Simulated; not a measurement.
# Co7O9, r2SCAN: a self-consistent calculation at fixed positions

Program: an electronic-structure code (development build), plane waves with its own PAW datasets. The cell is a known structure type with other elements put in, at an estimated volume. It was generated, and needn't be a real material.

## Input

Lengths are in Å, energies in eV and positions fractional. Keys for the starting density, mixing and convergence are left out.

```yaml
crystal:
  lattice:
    - [0.0, 2.876458, 0.0]
    - [4.817449, -1.438229, 0.0]
    - [2.300908, 0.0, -11.120436]
  atoms:
    - { symbol: Co, position: [0.5, 0.0, 0.5] }
    - { symbol: Co, position: [0.27286, 0.54572, 0.36677] }
    - { symbol: Co, position: [0.72714, 0.45428, 0.63323] }
    - { symbol: Co, position: [0.35412, 0.70824, 0.06638] }
    - { symbol: Co, position: [0.64588, 0.29176, 0.93362] }
    - { symbol: Co, position: [0.06979, 0.13958, 0.21181] }
    - { symbol: Co, position: [0.93021, 0.86042, 0.78819] }
    - { symbol: O, position: [0.4131, 0.8262, 0.2206] }
    - { symbol: O, position: [0.5869, 0.1738, 0.7794] }
    - { symbol: O, position: [0.0, 0.0, 0.0] }
    - { symbol: O, position: [0.13, 0.26, 0.5497] }
    - { symbol: O, position: [0.87, 0.74, 0.4503] }
    - { symbol: O, position: [0.3663, 0.7326, 0.6599] }
    - { symbol: O, position: [0.6337, 0.2674, 0.3401] }
    - { symbol: O, position: [0.2986, 0.5972, 0.8995] }
    - { symbol: O, position: [0.7014, 0.4028, 0.1005] }
kpoints:
  mp_grid: { grid: [6, 4, 2], shift: [0.5, 0.0, 0.0] }
magnetization:
  spin_polarized: false
scf:
  occupations: { method: fermi_dirac }
  lower_state_search: "off"
hamiltonian:
  pseudopotentials: { kind: paw }
  xc: r2scan
basis:
  ecutwfc: 500
```

## Result

- Free energy: -41027.0233 eV per cell, -2564.1890 eV per atom (its zero depends on the PAW datasets)
- Energy extrapolated to zero smearing: -41026.8023 eV per cell
- Valence electrons: 173
- k-points at the start of the run: 24
- Spin: not polarised

Electrons near each atom are the smooth valence density's integral over a sphere (radii in Å: Co 1.39, O 0.95). The spheres may overlap, only waves up to 11 Å⁻¹ are summed, and the values aren't ionic charges.

| Atom | Electrons |
|---|---|
| Co 1 | 16.85 |
| Co 2 | 16.86 |
| Co 3 | 16.86 |
| Co 4 | 16.92 |
| Co 5 | 16.92 |
| Co 6 | 16.36 |
| Co 7 | 16.36 |
| O 8 | 5.65 |
| O 9 | 5.65 |
| O 10 | 5.66 |
| O 11 | 5.66 |
| O 12 | 5.66 |
| O 13 | 5.64 |
| O 14 | 5.64 |
| O 15 | 5.65 |
| O 16 | 5.65 |

Long-wave Fourier components of the smooth valence density, as its integral over the cell times exp(-iG·r), in electrons:

| h k l | d, Å | Re | Im |
|---|---|---|---|
| 0 0 1 | 11.120 | -0.54 | 0.00 |
| 0 0 2 | 5.560 | 8.34 | 0.00 |
| 0 1 0 | 4.718 | -2.58 | 0.00 |
| 0 1 1 | 4.699 | -2.11 | 0.00 |
| 0 1 -1 | 4.057 | 6.12 | 0.00 |
| 0 1 2 | 4.022 | -2.74 | 0.00 |
| 0 0 3 | 3.707 | -0.46 | 0.00 |
| 0 1 -2 | 3.284 | -8.29 | 0.00 |
| 0 1 3 | 3.252 | -4.64 | 0.00 |
| 0 0 4 | 2.780 | 0.79 | 0.00 |
| 1 0 0 | 2.751 | -13.4 | 0.00 |
| 1 -1 0 | 2.751 | -13.4 | 0.00 |
| 1 0 1 | 2.708 | -22.8 | 0.00 |
| 1 -1 -1 | 2.708 | -22.8 | 0.00 |

This state isn't known to be the ground state.
